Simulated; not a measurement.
# O8Ta2Lu2, PBE: a self-consistent calculation at fixed positions

Program: an electronic-structure code (development build), plane waves with its own PAW datasets. The cell is strained, with displaced atoms. It was generated, and needn't be a real material.

## Input

Lengths are in Å, energies in eV and positions fractional. Keys for the starting density, mixing and convergence are left out.

```yaml
crystal:
  lattice:
    - [5.299649, 0.023721, 0.027482]
    - [0.024554, 5.628437, -0.065421]
    - [-0.515854, -0.063138, 5.148678]
  atoms:
    - { symbol: O, position: [0.106697, 0.087033, 0.255123] }
    - { symbol: O, position: [0.398487, 0.07802, 0.737904] }
    - { symbol: O, position: [0.920654, 0.912777, 0.767216] }
    - { symbol: O, position: [0.613364, 0.910655, 0.254733] }
    - { symbol: O, position: [0.498963, 0.430693, 0.272687] }
    - { symbol: O, position: [0.990596, 0.432975, 0.738379] }
    - { symbol: O, position: [0.486977, 0.564666, 0.736994] }
    - { symbol: O, position: [0.002659, 0.557615, 0.257481] }
    - { symbol: Ta, position: [0.248614, 0.2989, 0.000123] }
    - { symbol: Ta, position: [0.754683, 0.705243, 0.004504] }
    - { symbol: Lu, position: [0.262276, 0.764884, 0.489712] }
    - { symbol: Lu, position: [0.73675, 0.23078, 0.485828] }
kpoints:
  mp_grid: { grid: [4, 3, 4], shift: [0.5, 0.5, 0.5] }
magnetization:
  spin_polarized: false
scf:
  occupations: { method: fermi_dirac }
  lower_state_search: "off"
hamiltonian:
  pseudopotentials: { kind: paw }
  xc: pbe
basis:
  ecutwfc: 420
```

## Result

- Free energy: -53884.3095 eV per cell, -4490.3591 eV per atom (its zero depends on the PAW datasets)
- Energy extrapolated to zero smearing: -53884.3095 eV per cell
- Valence electrons: 124
- k-points at the start of the run: 24
- Spin: not polarised

Electrons near each atom are the smooth valence density's integral over a sphere (radii in Å: O 0.95, Ta 1.40, Lu 1.40). The spheres may overlap, only waves up to 11 Å⁻¹ are summed, and the values aren't ionic charges.

| Atom | Electrons |
|---|---|
| O 1 | 5.67 |
| O 2 | 5.68 |
| O 3 | 5.65 |
| O 4 | 5.75 |
| O 5 | 5.82 |
| O 6 | 5.75 |
| O 7 | 5.77 |
| O 8 | 5.79 |
| Ta 9 | 11.36 |
| Ta 10 | 11.51 |
| Lu 11 | 23.13 |
| Lu 12 | 23.17 |

Long-wave Fourier components of the smooth valence density, as the integral over the cell of the density times exp(-iG·r), in electrons:

| h k l | d, Å | Re | Im |
|---|---|---|---|
| 0 1 0 | 5.627 | -2.38 | 0.03 |
| 1 0 0 | 5.276 | -2.45 | -0.76 |
| 0 0 1 | 5.150 | -25.3 | -3.50 |
| 1 0 -1 | 3.873 | 3.30 | 0.16 |
| 1 1 0 | 3.861 | 16.9 | 0.72 |
| 0 1 -1 | 3.844 | -6.56 | 0.77 |
| 1 -1 0 | 3.836 | -17.2 | 0.17 |
| 0 1 1 | 3.756 | -7.86 | 0.59 |
| 1 0 1 | 3.523 | 5.94 | 0.97 |
| 1 1 -1 | 3.224 | -48.5 | 1.61 |
| 1 -1 -1 | 3.157 | 47.3 | -1.92 |
| 1 -1 1 | 3.002 | 47.5 | 1.66 |
| 1 1 1 | 2.970 | -45.0 | -1.06 |
| 0 2 0 | 2.814 | -22.2 | 0.21 |

This state isn't known to be the ground state.
